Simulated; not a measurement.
# In4As2S4, r2SCAN: a self-consistent calculation at fixed positions

Program: an electronic-structure code (development build), plane waves with its own PAW datasets. The cell is a slab in vacuum. It was generated, and needn't be a real material.

## Input

Lengths are in Å, energies in eV and positions fractional. Keys for the starting density, mixing and convergence are left out.

```yaml
crystal:
  lattice:
    - [7.942352, 0.0, 0.0]
    - [-1.645128, 11.254166, 0.0]
    - [0.0, 0.0, 15.589513]
  atoms:
    - { symbol: In, position: [0.446388, 0.859278, 0.137111] }
    - { symbol: In, position: [0.116475, 0.181388, 0.073965] }
    - { symbol: In, position: [0.175783, 0.606203, 0.027478] }
    - { symbol: In, position: [0.763878, 0.39162, 0.008712] }
    - { symbol: As, position: [0.670128, 0.997018, 0.048543] }
    - { symbol: As, position: [0.904596, 0.047025, 0.146379] }
    - { symbol: S, position: [0.020052, 0.784811, 0.09206] }
    - { symbol: S, position: [0.571252, 0.264019, 0.128759] }
    - { symbol: S, position: [0.610465, 0.610437, 0.075094] }
    - { symbol: S, position: [0.948398, 0.441274, 0.127326] }
kpoints:
  mp_grid: { grid: [3, 2, 1], shift: [0.5, 0.0, 0.0] }
magnetization:
  spin_polarized: false
scf:
  occupations: { method: fermi_dirac, width: 0.061 }
  lower_state_search: "off"
hamiltonian:
  pseudopotentials: { kind: paw }
  xc: r2scan
basis:
  ecutwfc: 500
```

## Result

- Free energy: -35791.1100 eV per cell, -3579.1110 eV per atom (its zero depends on the PAW datasets)
- Energy extrapolated to zero smearing: -35791.0260 eV per cell
- Valence electrons: 106
- k-points at the start of the run: 4
- Spin: not polarised

Electrons near each atom are the smooth valence density's integral over a sphere (radii in Å: In 1.40, As 1.40, S 1.32). The spheres may overlap, only waves up to 11 Å⁻¹ are summed, and the values aren't ionic charges.

| Atom | Electrons |
|---|---|
| In 1 | 11.25 |
| In 2 | 11.34 |
| In 3 | 11.17 |
| In 4 | 11.33 |
| As 5 | 13.81 |
| As 6 | 13.94 |
| S 7 | 4.94 |
| S 8 | 4.93 |
| S 9 | 4.87 |
| S 10 | 5.13 |

Long-wave Fourier components of the smooth valence density, as its integral over the cell times exp(-iG·r), in electrons:

| h k l | d, Å | Re | Im |
|---|---|---|---|
| 0 0 1 | 15.589 | 85.7 | -48.7 |
| 0 1 0 | 11.254 | 12.8 | -4.20 |
| 0 1 1 | 9.125 | 4.76 | -19.0 |
| 0 1 -1 | 9.125 | 6.97 | 11.8 |
| 1 0 0 | 7.859 | 10.2 | 16.7 |
| 0 0 2 | 7.795 | 40.4 | -67.7 |
| 1 0 1 | 7.018 | 14.5 | 8.64 |
| 1 0 -1 | 7.018 | 1.65 | 18.3 |
| 1 -1 0 | 6.931 | -16.4 | 19.7 |
| 0 1 2 | 6.408 | -10.5 | -22.0 |
| 0 1 -2 | 6.408 | -7.67 | 17.2 |
| 1 -1 1 | 6.333 | -2.70 | 17.0 |
| 1 -1 -1 | 6.333 | -27.7 | 12.3 |
| 1 1 0 | 6.046 | 8.89 | -2.42 |

This state isn't known to be the ground state.
